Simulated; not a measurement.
# Sc2Co4, HSE06: a self-consistent calculation at fixed positions

Program: an electronic-structure code (development build), plane waves with its own PAW datasets. The cell matches entry 1524430 of the Crystallography Open Database, at 1.002 times its volume per atom.

## Input

Lengths are in Å, energies in eV and positions fractional. Keys for the starting density, mixing and convergence are left out.

```yaml
crystal:
  lattice:
    - [0.0, 3.44751261, 3.44751261]
    - [3.44751261, 0.0, 3.44751261]
    - [3.44751261, 3.44751261, 0.0]
  atoms:
    - { symbol: Sc, position: [0.0, 0.0, 0.0] }
    - { symbol: Sc, position: [0.25, 0.25, 0.25] }
    - { symbol: Co, position: [0.625, 0.625, 0.625], spin: 3.0 }
    - { symbol: Co, position: [0.125, 0.625, 0.625], spin: 3.0 }
    - { symbol: Co, position: [0.625, 0.625, 0.125], spin: 3.0 }
    - { symbol: Co, position: [0.625, 0.125, 0.625], spin: 3.0 }
kpoints:
  mp_grid: { grid: [5, 5, 5], shift: [0, 0, 0] }
magnetization:
  spin_polarized: true
scf:
  occupations: { method: fermi_dirac, width: 0.0722 }
hamiltonian:
  pseudopotentials: { kind: paw }
  xc: hse06
basis:
  ecutwfc: 420
```

## Result

- Free energy: -24769.7059 eV per cell, -4128.2843 eV per atom (its zero depends on the PAW datasets)
- Energy extrapolated to zero smearing: -24769.6889 eV per cell
- Valence electrons: 90
- k-points at the start of the run: 10
- Spin: collinear
- Total spin moment of the cell: about 4.1 μB

Electrons near each atom are the smooth valence density's integral over a sphere (radii in Å: Sc 1.40, Co 1.39). The spheres may overlap, only waves up to 11 Å⁻¹ are summed, and the values aren't ionic charges. The spin moments are the program's own, from other spheres that don't overlap.

| Atom | Electrons | Spin moment, μB |
|---|---|---|
| Sc 1 | 9.61 | -0.60 |
| Sc 2 | 9.61 | -0.60 |
| Co 3 | 17.03 | 1.73 |
| Co 4 | 17.03 | 1.73 |
| Co 5 | 17.03 | 1.73 |
| Co 6 | 17.03 | 1.73 |

Long-wave Fourier components of the smooth valence density, as its integral over the cell times exp(-iG·r), in electrons:

| h k l | d, Å | Re | Im |
|---|---|---|---|
| 0 0 1 | 3.981 | -12.4 | 12.4 |
| 0 1 0 | 3.981 | -12.4 | 12.4 |
| 1 0 0 | 3.981 | -12.4 | 12.4 |
| 1 1 1 | 3.981 | -12.4 | -12.4 |
| 0 1 -1 | 2.438 | 10.3 | 0.00 |
| 1 0 -1 | 2.438 | 10.3 | 0.00 |
| 1 1 2 | 2.438 | 10.3 | 0.00 |
| 1 2 1 | 2.438 | 10.3 | 0.00 |
| 1 -1 0 | 2.438 | 10.3 | 0.00 |
| 2 1 1 | 2.438 | 10.3 | 0.00 |
| 0 1 2 | 2.079 | 18.2 | 18.2 |
| 0 2 1 | 2.079 | 18.2 | 18.2 |
| 1 0 2 | 2.079 | 18.2 | 18.2 |
| 1 1 -1 | 2.079 | 18.2 | -18.2 |

This state isn't known to be the ground state.
